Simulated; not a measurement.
# F6Ti2, PBE with spin-orbit coupling: a self-consistent calculation at fixed positions

Program: an electronic-structure code (development build), plane waves with its own PAW datasets. The cell is a known structure type with other elements put in, at an estimated volume. It was generated, and needn't be a real material.

## Input

Lengths are in Å, energies in eV and positions fractional. Keys for the starting density, mixing and convergence are left out.

```yaml
crystal:
  lattice:
    - [5.582216, 0.0, 0.0]
    - [-2.358077, 4.556984, 0.0]
    - [-2.358077, 1.668379, 4.240593]
  atoms:
    - { symbol: F, position: [0.75, 0.62, 0.25] }
    - { symbol: F, position: [0.75, 0.88, 0.62] }
    - { symbol: F, position: [0.75, 0.25, 0.88] }
    - { symbol: F, position: [0.25, 0.38, 0.75] }
    - { symbol: F, position: [0.25, 0.12, 0.38] }
    - { symbol: F, position: [0.25, 0.75, 0.12] }
    - { symbol: Ti, position: [0.0, 0.0, 0.0], spin: 1, spin_axis: [-0.29059, 0.27949, -0.91512] }
    - { symbol: Ti, position: [0.5, 0.5, 0.5], spin: 1, spin_axis: [-0.29059, 0.27949, -0.91512] }
kpoints:
  mp_grid: { grid: [4, 4, 4], shift: [0.0, 0.0, 0.0] }
magnetization:
  noncollinear: true
  spin_orbit: true
scf:
  occupations: { method: fermi_dirac }
hamiltonian:
  pseudopotentials: { kind: paw_fr }
  xc: pbe
basis:
  ecutwfc: 420
```

## Result

- Free energy: -9859.5374 eV per cell, -1232.4422 eV per atom (its zero depends on the PAW datasets)
- Energy extrapolated to zero smearing: -9859.4345 eV per cell
- Valence electrons: 66
- k-points at the start of the run: 36
- Spin: spinor wavefunctions
- Total spin moment of the cell: about (-0.6, 0.6, -1.8) μB

Electrons near each atom are the smooth valence density's integral over a sphere (radii in Å: F 0.96, Ti 1.40). The spheres may overlap, only waves up to 11 Å⁻¹ are summed, and the values aren't ionic charges. The spin moments are the program's own, under a smooth weight round each atom that overlaps its neighbours', so an atom can show some of a neighbour's spin and they needn't add up to the total.

| Atom | Electrons | Spin moment (x, y, z), μB |
|---|---|---|
| F 1 | 6.72 | -0.03, 0.02, -0.08 |
| F 2 | 6.72 | -0.03, 0.02, -0.08 |
| F 3 | 6.72 | -0.03, 0.02, -0.08 |
| F 4 | 6.72 | -0.03, 0.02, -0.08 |
| F 5 | 6.72 | -0.03, 0.02, -0.08 |
| F 6 | 6.72 | -0.03, 0.02, -0.08 |
| Ti 7 | 11.27 | -0.24, 0.23, -0.77 |
| Ti 8 | 11.27 | -0.25, 0.23, -0.76 |

Long-wave Fourier components of the smooth valence density, as its integral over the cell times exp(-iG·r), in electrons:

| h k l | d, Å | Re | Im |
|---|---|---|---|
| 0 1 1 | 3.766 | 21.0 | 0.00 |
| 1 0 -1 | 3.766 | 21.0 | 0.00 |
| 1 -1 0 | 3.766 | 21.0 | 0.00 |
| 1 0 1 | 2.773 | 9.62 | 0.00 |
| 1 1 0 | 2.773 | 9.62 | 0.00 |
| 2 -1 -1 | 2.773 | 9.62 | 0.00 |
| 0 1 -1 | 2.566 | -1.53 | 0.00 |
| 1 -1 -2 | 2.566 | -1.53 | 0.00 |
| 1 -2 -1 | 2.566 | -1.53 | 0.00 |
| 2 0 0 | 2.366 | -16.3 | 0.00 |
| 1 -1 1 | 2.255 | -22.1 | 0.00 |
| 0 1 2 | 2.255 | 22.1 | 0.00 |
| 1 1 -1 | 2.255 | 22.1 | 0.00 |
| 0 2 1 | 2.255 | -22.1 | 0.00 |

This state isn't known to be the ground state.
